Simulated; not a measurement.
# LuNi2O4, r2SCAN with spin-orbit coupling: a self-consistent calculation at fixed positions

Program: an electronic-structure code (development build), plane waves with its own PAW datasets. The cell is a known structure type with other elements put in, at an estimated volume. It was generated, and needn't be a real material.

## Input

Lengths are in Å, energies in eV and positions fractional. Keys for the starting density, mixing and convergence are left out.

```yaml
crystal:
  lattice:
    - [3.43921, 0.0, 0.0]
    - [-1.719605, 2.978446, 0.0]
    - [0.0, -1.985627, 8.423265]
  atoms:
    - { symbol: Lu, position: [0.0, 0.0, 0.0] }
    - { symbol: Ni, position: [0.21518, 0.43036, 0.64554], spin: 2, spin_axis: [-0.90514, 0.28305, 0.31718] }
    - { symbol: Ni, position: [0.78482, 0.56964, 0.35446], spin: 2, spin_axis: [-0.90514, 0.28305, 0.31718] }
    - { symbol: O, position: [0.1281, 0.2562, 0.3843] }
    - { symbol: O, position: [0.8719, 0.7438, 0.6157] }
    - { symbol: O, position: [0.2926, 0.5852, 0.8778] }
    - { symbol: O, position: [0.7074, 0.4148, 0.1222] }
kpoints:
  mp_grid: { grid: [6, 6, 2], shift: [0.0, 0.0, 0.5] }
magnetization:
  noncollinear: true
  spin_orbit: true
scf:
  occupations: { method: gaussian, width: 0.0858 }
hamiltonian:
  pseudopotentials: { kind: paw_fr }
  xc: r2scan
basis:
  ecutwfc: 500
```

## Result

- Free energy: -28683.6774 eV per cell, -4097.6682 eV per atom (its zero depends on the PAW datasets)
- Energy extrapolated to zero smearing: -28683.6705 eV per cell
- Valence electrons: 85
- k-points at the start of the run: 36
- Spin: spinor wavefunctions
- Total spin moment of the cell: about (-4.1, 1.3, 1.4) μB

Electrons near each atom are the smooth valence density's integral over a sphere (radii in Å: Lu 1.40, Ni 1.38, O 0.95). The spheres may overlap, only waves up to 11 Å⁻¹ are summed, and the values aren't ionic charges. The spin moments are the program's own, under a smooth weight round each atom that overlaps its neighbours', so an atom can show some of a neighbour's spin and they needn't add up to the total.

| Atom | Electrons | Spin moment (x, y, z), μB |
|---|---|---|
| Lu 1 | 23.07 | -0.01, 0.00, 0.00 |
| Ni 2 | 17.59 | -1.62, 0.51, 0.57 |
| Ni 3 | 17.59 | -1.62, 0.51, 0.57 |
| O 4 | 5.66 | -0.49, 0.15, 0.17 |
| O 5 | 5.66 | -0.49, 0.15, 0.17 |
| O 6 | 5.77 | -0.11, 0.04, 0.04 |
| O 7 | 5.77 | -0.11, 0.04, 0.04 |

Long-wave Fourier components of the smooth valence density, as its integral over the cell times exp(-iG·r), in electrons:

| h k l | d, Å | Re | Im |
|---|---|---|---|
| 0 0 1 | 8.423 | 2.26 | 0.00 |
| 0 0 2 | 4.212 | 14.0 | 0.00 |
| 0 1 -1 | 2.958 | 26.6 | 0.00 |
| 1 0 0 | 2.958 | 26.7 | 0.00 |
| 1 -1 0 | 2.958 | 26.7 | 0.00 |
| 0 1 0 | 2.899 | -15.1 | 0.00 |
| 1 0 -1 | 2.899 | -15.1 | 0.00 |
| 1 -1 1 | 2.899 | -15.1 | 0.00 |
| 0 0 3 | 2.808 | 39.5 | 0.00 |
| 0 1 -2 | 2.694 | 28.2 | 0.00 |
| 1 0 1 | 2.694 | 28.1 | 0.00 |
| 1 -1 -1 | 2.694 | 28.1 | 0.00 |
| 0 1 1 | 2.566 | 24.6 | 0.00 |
| 1 0 -2 | 2.566 | 24.6 | 0.00 |

This state isn't known to be the ground state.
